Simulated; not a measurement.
# Ca2O6Si2, r2SCAN: a self-consistent calculation at fixed positions

Program: an electronic-structure code (development build), plane waves with its own PAW datasets. The cell is strained, with displaced atoms. It was generated, and needn't be a real material.

## Input

Lengths are in Å, energies in eV and positions fractional. Keys for the starting density, mixing and convergence are left out.

```yaml
crystal:
  lattice:
    - [7.439648, -0.105825, -0.081518]
    - [-0.052912, 3.597956, 0.06899]
    - [-0.040759, 0.06899, 3.648385]
  atoms:
    - { symbol: Ca, position: [0.243471, 0.492648, 0.517662] }
    - { symbol: Ca, position: [0.751229, 0.536676, 0.457447] }
    - { symbol: O, position: [0.232897, 0.989838, 0.01269] }
    - { symbol: O, position: [0.74648, 0.998179, 0.007047] }
    - { symbol: O, position: [0.991356, 0.517278, 0.994563] }
    - { symbol: O, position: [0.53884, 0.555877, 0.056218] }
    - { symbol: O, position: [0.006316, 0.013319, 0.534952] }
    - { symbol: O, position: [0.527908, 0.054568, 0.53077] }
    - { symbol: Si, position: [0.996168, 0.02472, 0.051669] }
    - { symbol: Si, position: [0.493963, 0.960899, 0.996595] }
kpoints:
  mp_grid: { grid: [3, 5, 5], shift: [0.0, 0.5, 0.0] }
magnetization:
  spin_polarized: false
scf:
  occupations: { method: fermi_dirac }
  lower_state_search: "off"
hamiltonian:
  pseudopotentials: { kind: paw }
  xc: r2scan
basis:
  ecutwfc: 500
```

## Result

- Free energy: -8344.8845 eV per cell, -834.4884 eV per atom (its zero depends on the PAW datasets)
- Energy extrapolated to zero smearing: -8344.8845 eV per cell
- Valence electrons: 64
- k-points at the start of the run: 38
- Spin: not polarised

Electrons near each atom are the smooth valence density's integral over a sphere (radii in Å: Ca 1.40, O 0.95, Si 1.40). The spheres may overlap, only waves up to 11 Å⁻¹ are summed, and the values aren't ionic charges.

| Atom | Electrons |
|---|---|
| Ca 1 | 8.48 |
| Ca 2 | 8.71 |
| O 3 | 5.85 |
| O 4 | 5.88 |
| O 5 | 5.90 |
| O 6 | 6.01 |
| O 7 | 5.90 |
| O 8 | 5.85 |
| Si 9 | 5.82 |
| Si 10 | 6.06 |

Long-wave Fourier components of the smooth valence density, as its integral over the cell times exp(-iG·r), in electrons:

| h k l | d, Å | Re | Im |
|---|---|---|---|
| 1 0 0 | 7.436 | 1.20 | 2.62 |
| 2 0 0 | 3.718 | -0.94 | -5.56 |
| 0 0 1 | 3.646 | -0.09 | -1.58 |
| 0 1 0 | 3.595 | -0.07 | 1.89 |
| 1 0 -1 | 3.301 | -1.99 | -0.56 |
| 1 -1 0 | 3.273 | 1.66 | -0.20 |
| 1 0 1 | 3.246 | 2.77 | 2.40 |
| 1 1 0 | 3.201 | -1.47 | -0.96 |
| 2 0 -1 | 2.631 | 2.61 | -1.96 |
| 2 -1 0 | 2.622 | 2.62 | 0.10 |
| 0 1 1 | 2.609 | 4.29 | 5.98 |
| 2 0 1 | 2.576 | 1.83 | 1.30 |
| 2 1 0 | 2.549 | 2.76 | -1.92 |
| 0 1 -1 | 2.513 | 1.71 | 0.12 |

This state isn't known to be the ground state.
